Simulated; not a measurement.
# Ir4Cm2, PBE: a self-consistent calculation at fixed positions

Program: an electronic-structure code (development build), plane waves with its own PAW datasets. The cell is disordered. It was generated, and needn't be a real material.

## Input

Lengths are in Å, energies in eV and positions fractional. Keys for the starting density, mixing and convergence are left out.

```yaml
crystal:
  lattice:
    - [4.495652, 0.499022, -0.651166]
    - [0.592698, 4.733475, -0.402737]
    - [1.139496, 0.733071, 5.157359]
  atoms:
    - { symbol: Ir, position: [0.164355, 0.209895, 0.036703] }
    - { symbol: Ir, position: [0.867971, 0.825178, 0.681899] }
    - { symbol: Ir, position: [0.591209, 0.46245, 0.902019] }
    - { symbol: Ir, position: [0.712647, 0.961782, 0.136657] }
    - { symbol: Cm, position: [0.306776, 0.098044, 0.540411] }
    - { symbol: Cm, position: [0.729154, 0.442342, 0.392176] }
kpoints:
  mp_grid: { grid: [4, 4, 4], shift: [0.5, 0.0, 0.0] }
magnetization:
  spin_polarized: false
scf:
  occupations: { method: fermi_dirac }
  lower_state_search: "off"
hamiltonian:
  pseudopotentials: { kind: paw }
  xc: pbe
basis:
  ecutwfc: 420
```

## Result

- Free energy: -80121.7642 eV per cell, -13353.6274 eV per atom (its zero depends on the PAW datasets)
- Energy extrapolated to zero smearing: -80121.3821 eV per cell
- Valence electrons: 104
- k-points at the start of the run: 32
- Spin: not polarised

Electrons near each atom are the smooth valence density's integral over a sphere (radii in Å: Ir 1.40, Cm 1.40). The spheres may overlap, only waves up to 11 Å⁻¹ are summed, and the values aren't ionic charges.

| Atom | Electrons |
|---|---|
| Ir 1 | 16.14 |
| Ir 2 | 16.12 |
| Ir 3 | 16.12 |
| Ir 4 | 16.22 |
| Cm 5 | 15.94 |
| Cm 6 | 16.02 |

Long-wave Fourier components of the smooth valence density, as its integral over the cell times exp(-iG·r), in electrons:

| h k l | d, Å | Re | Im |
|---|---|---|---|
| 0 0 1 | 5.302 | 3.63 | 1.69 |
| 0 1 0 | 4.636 | 7.84 | -13.6 |
| 1 0 0 | 4.423 | -4.74 | 19.0 |
| 1 1 0 | 3.662 | -10.7 | -7.43 |
| 0 1 1 | 3.603 | -11.2 | -7.99 |
| 1 0 1 | 3.520 | 2.31 | 2.70 |
| 0 1 -1 | 3.388 | 6.86 | -3.95 |
| 1 0 -1 | 3.285 | -6.21 | -1.36 |
| 1 1 1 | 3.176 | -2.07 | 6.96 |
| 1 -1 0 | 2.879 | 25.0 | -15.1 |
| 1 1 -1 | 2.873 | 8.56 | 1.53 |
| 0 0 2 | 2.651 | 12.7 | -6.86 |
| 1 -1 1 | 2.538 | 17.7 | 27.3 |
| 1 -1 -1 | 2.522 | -0.86 | 6.56 |

This state isn't known to be the ground state.
